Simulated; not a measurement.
# Te2As6, a composed functional: a self-consistent calculation at fixed positions

Program: an electronic-structure code (development build), plane waves with its own PAW datasets. The cell is a known structure type with other elements put in, then strained and with its atoms displaced. It was generated, and needn't be a real material.

## Input

Lengths are in Å, energies in eV and positions fractional. Keys for the starting density, mixing and convergence are left out.

```yaml
crystal:
  lattice:
    - [3.478181, -0.037001, -0.033982]
    - [1.791895, -5.102243, -0.082102]
    - [0.089496, -0.120156, -9.411399]
  atoms:
    - { symbol: Te, position: [0.222047, 0.547131, 0.643689] }
    - { symbol: Te, position: [0.751587, 0.514651, 0.125274] }
    - { symbol: As, position: [0.607614, 0.745605, 0.425645] }
    - { symbol: As, position: [0.414321, 0.268354, 0.949931] }
    - { symbol: As, position: [0.989151, 0.086477, 0.622892] }
    - { symbol: As, position: [0.055342, 0.881618, 0.143365] }
    - { symbol: As, position: [0.669739, 0.70925, 0.828608] }
    - { symbol: As, position: [0.280785, 0.296748, 0.312837] }
kpoints:
  mp_grid: { grid: [4, 3, 1], shift: [0, 0, 0] }
magnetization:
  spin_polarized: false
scf:
  occupations: { method: fermi_dirac, width: 0.1285 }
hamiltonian:
  pseudopotentials: { kind: paw }
  xc: { exchange: pbe, correlation: pbe, exx: { coeff: 0.231 } }
basis:
  ecutwfc: 420
```

## Result

The hybrid ran on the mesh above. Its free energy and density were then corrected to a 6×4×2 mesh, by adding the change that a PBE run showed between the two meshes.

- Free energy: -43101.9210 eV per cell, -5387.7401 eV per atom (its zero depends on the PAW datasets)
- Valence electrons: 122
- k-points at the start of the run: 7
- Spin: not polarised

Electrons near each atom are the smooth valence density's integral over a sphere (radii in Å: Te 1.40, As 1.40). The spheres may overlap, only waves up to 11 Å⁻¹ are summed, and the values aren't ionic charges.

| Atom | Electrons |
|---|---|
| Te 1 | 14.17 |
| Te 2 | 14.33 |
| As 3 | 13.78 |
| As 4 | 13.85 |
| As 5 | 13.78 |
| As 6 | 14.00 |
| As 7 | 13.99 |
| As 8 | 13.88 |

Long-wave Fourier components of the smooth valence density, as its integral over the cell times exp(-iG·r), in electrons:

| h k l | d, Å | Re | Im |
|---|---|---|---|
| 0 0 1 | 9.408 | 2.03 | -2.70 |
| 0 1 0 | 5.082 | -13.5 | 7.15 |
| 0 0 2 | 4.704 | -3.59 | -12.5 |
| 0 1 1 | 4.519 | -7.47 | -4.14 |
| 0 1 -1 | 4.425 | -1.32 | -4.03 |
| 0 1 2 | 3.496 | 5.04 | -5.86 |
| 0 1 -2 | 3.409 | 1.57 | -0.68 |
| 1 1 0 | 3.311 | -8.38 | -1.88 |
| 1 0 0 | 3.269 | -2.05 | -2.66 |
| 1 1 1 | 3.149 | -4.39 | 7.95 |
| 0 0 3 | 3.136 | 3.11 | 1.56 |
| 1 1 -1 | 3.098 | 3.17 | 0.32 |
| 1 0 1 | 3.097 | -6.80 | 6.46 |
| 1 0 -1 | 3.079 | -3.40 | 8.16 |

This state isn't known to be the ground state.
